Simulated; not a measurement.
# Bi4La2Au2, PBE: a self-consistent calculation at fixed positions

Program: an electronic-structure code (development build), plane waves with its own PAW datasets. The cell is strained, with displaced atoms. It was generated, and needn't be a real material.

## Input

Lengths are in Å, energies in eV and positions fractional. Keys for the starting density, mixing and convergence are left out.

```yaml
crystal:
  lattice:
    - [4.497015, 0.029876, 0.025791]
    - [0.029876, 4.48487, 0.000229]
    - [0.055432, 0.000492, 9.458092]
  atoms:
    - { symbol: Bi, position: [0.272094, 0.26178, 0.808944] }
    - { symbol: Bi, position: [0.743585, 0.737804, 0.176338] }
    - { symbol: La, position: [0.752784, 0.727319, 0.769053] }
    - { symbol: La, position: [0.267017, 0.246419, 0.247701] }
    - { symbol: Bi, position: [0.71147, 0.237594, 0.496347] }
    - { symbol: Bi, position: [0.192602, 0.747054, 0.511142] }
    - { symbol: Au, position: [0.748598, 0.225889, 0.999954] }
    - { symbol: Au, position: [0.262064, 0.761043, 0.989203] }
kpoints:
  mp_grid: { grid: [4, 4, 2], shift: [0.0, 0.5, 0.0] }
magnetization:
  spin_polarized: false
scf:
  occupations: { method: fermi_dirac }
  lower_state_search: "off"
hamiltonian:
  pseudopotentials: { kind: paw }
  xc: pbe
basis:
  ecutwfc: 420
```

## Result

- Free energy: -88388.1328 eV per cell, -11048.5166 eV per atom (its zero depends on the PAW datasets)
- Energy extrapolated to zero smearing: -88388.0786 eV per cell
- Valence electrons: 120
- k-points at the start of the run: 16
- Spin: not polarised

Electrons near each atom are the smooth valence density's integral over a sphere (radii in Å: Bi 1.40, La 1.40, Au 1.40). The spheres may overlap, only waves up to 11 Å⁻¹ are summed, and the values aren't ionic charges.

| Atom | Electrons |
|---|---|
| Bi 1 | 13.07 |
| Bi 2 | 13.07 |
| La 3 | 8.41 |
| La 4 | 8.35 |
| Bi 5 | 12.99 |
| Bi 6 | 12.98 |
| Au 7 | 18.03 |
| Au 8 | 18.03 |

Long-wave Fourier components of the smooth valence density, as its integral over the cell times exp(-iG·r), in electrons:

| h k l | d, Å | Re | Im |
|---|---|---|---|
| 0 0 1 | 9.458 | 20.7 | 2.34 |
| 0 0 2 | 4.729 | 24.2 | 1.14 |
| 1 0 0 | 4.497 | -2.61 | 0.60 |
| 0 1 0 | 4.485 | 1.51 | 0.12 |
| 1 0 1 | 4.079 | 5.40 | 1.32 |
| 0 1 -1 | 4.052 | -2.93 | 2.57 |
| 0 1 1 | 4.052 | 6.58 | 0.62 |
| 1 0 -1 | 4.043 | -11.5 | 1.17 |
| 1 0 2 | 3.278 | 13.0 | 0.52 |
| 0 1 -2 | 3.254 | -6.62 | 1.15 |
| 0 1 2 | 3.254 | 15.9 | 1.37 |
| 1 0 -2 | 3.240 | -10.1 | 2.89 |
| 1 1 0 | 3.197 | 14.9 | 6.61 |
| 1 -1 0 | 3.154 | -15.3 | -4.47 |

This state isn't known to be the ground state.
